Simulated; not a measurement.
# TlN3O6, a composed functional: a self-consistent calculation at fixed positions

Program: an electronic-structure code (development build), plane waves with its own PAW datasets. The cell is a crystal's, with a point defect. It was generated, and needn't be a real material.

## Input

Lengths are in Å, energies in eV and positions fractional. Keys for the starting density, mixing and convergence are left out.

```yaml
crystal:
  lattice:
    - [5.466844, 0.085825, -0.039761]
    - [0.085825, 5.3701, -0.013149]
    - [-0.039761, -0.013149, 5.458194]
  atoms:
    - { symbol: Tl, position: [0.987617, 0.005582, 0.013822] }
    - { symbol: "N", position: [0.983998, 0.489795, 0.498714] }
    - { symbol: "N", position: [0.504825, 0.002858, 0.498121] }
    - { symbol: "N", position: [0.477, 0.48452, 0.975099] }
    - { symbol: O, position: [0.998033, 0.227572, 0.491637] }
    - { symbol: O, position: [0.006298, 0.760577, 0.518086] }
    - { symbol: O, position: [0.510641, 0.998818, 0.254373] }
    - { symbol: O, position: [0.483481, 0.997352, 0.777916] }
    - { symbol: O, position: [0.237074, 0.512077, 0.984718] }
    - { symbol: O, position: [0.74671, 0.485155, 0.00821] }
kpoints:
  mp_grid: { grid: [4, 4, 4], shift: [0.5, 0.5, 0.5] }
magnetization:
  spin_polarized: false
scf:
  occupations: { method: cold, width: 0.1007 }
  lower_state_search: "off"
hamiltonian:
  pseudopotentials: { kind: paw }
  xc:
    exchange: { pbe: { weight: 1.0, kappa: 1.273, mu: 0.1408 } }
    correlation: lyp
basis:
  ecutwfc: 420
```

## Result

- Free energy: -15789.8277 eV per cell, -1578.9828 eV per atom (its zero depends on the PAW datasets)
- Energy extrapolated to zero smearing: -15789.8266 eV per cell
- Valence electrons: 64
- k-points at the start of the run: 32
- Spin: not polarised

Electrons near each atom are the smooth valence density's integral over a sphere (radii in Å: Tl 1.40, N 1.02, O 0.95). The spheres may overlap, only waves up to 11 Å⁻¹ are summed, and the values aren't ionic charges.

| Atom | Electrons |
|---|---|
| Tl 1 | 11.08 |
| N 2 | 4.88 |
| N 3 | 4.96 |
| N 4 | 5.07 |
| O 5 | 5.50 |
| O 6 | 5.43 |
| O 7 | 5.62 |
| O 8 | 5.36 |
| O 9 | 5.65 |
| O 10 | 5.41 |

Long-wave Fourier components of the smooth valence density, as its integral over the cell times exp(-iG·r), in electrons:

| h k l | d, Å | Re | Im |
|---|---|---|---|
| 1 0 0 | 5.464 | 6.49 | 0.53 |
| 0 0 1 | 5.458 | 6.80 | 0.28 |
| 0 1 0 | 5.368 | 7.27 | -1.03 |
| 1 1 0 | 3.891 | -3.07 | 0.54 |
| 1 0 -1 | 3.890 | -6.94 | 0.73 |
| 0 1 -1 | 3.836 | -4.16 | 1.08 |
| 1 0 1 | 3.834 | -3.47 | -1.31 |
| 0 1 1 | 3.818 | -5.87 | -2.01 |
| 1 -1 0 | 3.770 | -5.26 | 0.66 |
| 1 1 -1 | 3.189 | 16.1 | 1.35 |
| 1 1 1 | 3.148 | 14.5 | 1.41 |
| 1 -1 -1 | 3.112 | 13.3 | 0.91 |
| 1 -1 1 | 3.092 | 14.9 | 0.88 |
| 2 0 0 | 2.732 | 22.0 | 1.38 |

This state isn't known to be the ground state.
